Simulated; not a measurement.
# MgSnNi2, PBE: a self-consistent calculation at fixed positions

Program: an electronic-structure code (development build), plane waves with its own PAW datasets. The cell is strained, with displaced atoms. It was generated, and needn't be a real material.

## Input

Lengths are in Å, energies in eV and positions fractional. Keys for the starting density, mixing and convergence are left out.

```yaml
crystal:
  lattice:
    - [-0.089662, 2.865543, 3.187309]
    - [2.959073, -0.014148, 3.111796]
    - [3.055205, 2.886161, -0.11028]
  atoms:
    - { symbol: Mg, position: [0.489794, 0.42518, 0.589249] }
    - { symbol: Sn, position: [0.047079, 0.006717, 0.989253] }
    - { symbol: Ni, position: [0.109343, 0.293259, 0.33721] }
    - { symbol: Ni, position: [0.758256, 0.74213, 0.733008] }
kpoints:
  mp_grid: { grid: [5, 5, 5], shift: [0.0, 0.5, 0.0] }
magnetization:
  spin_polarized: false
scf:
  occupations: { method: fermi_dirac }
  lower_state_search: "off"
hamiltonian:
  pseudopotentials: { kind: paw }
  xc: pbe
basis:
  ecutwfc: 420
```

## Result

- Free energy: -19627.4032 eV per cell, -4906.8508 eV per atom (its zero depends on the PAW datasets)
- Energy extrapolated to zero smearing: -19627.3671 eV per cell
- Valence electrons: 60
- k-points at the start of the run: 63
- Spin: not polarised

Electrons near each atom are the smooth valence density's integral over a sphere (radii in Å: Mg 1.40, Sn 1.40, Ni 1.38). The spheres may overlap, only waves up to 11 Å⁻¹ are summed, and the values aren't ionic charges.

| Atom | Electrons |
|---|---|
| Mg 1 | 9.51 |
| Sn 2 | 12.68 |
| Ni 3 | 17.95 |
| Ni 4 | 17.83 |

Long-wave Fourier components of the smooth valence density, as its integral over the cell times exp(-iG·r), in electrons:

| h k l | d, Å | Re | Im |
|---|---|---|---|
| 0 0 1 | 3.589 | -6.45 | 6.81 |
| 1 0 0 | 3.556 | 13.4 | 2.20 |
| 0 1 0 | 3.452 | -2.25 | -3.31 |
| 1 1 1 | 3.431 | 1.78 | -2.16 |
| 1 1 0 | 3.200 | -11.2 | -7.22 |
| 0 1 1 | 3.048 | -7.54 | 7.52 |
| 1 0 1 | 2.883 | -12.2 | -10.3 |
| 1 0 -1 | 2.276 | 23.7 | 11.0 |
| 0 1 -1 | 2.154 | 30.5 | 6.95 |
| 1 2 1 | 2.144 | 32.5 | 0.23 |
| 2 1 1 | 2.130 | 28.1 | 6.70 |
| 1 1 2 | 2.096 | 30.6 | -7.18 |
| 1 -1 0 | 2.093 | 25.9 | 5.13 |
| 1 1 -1 | 1.940 | 12.5 | -0.90 |

This state isn't known to be the ground state.
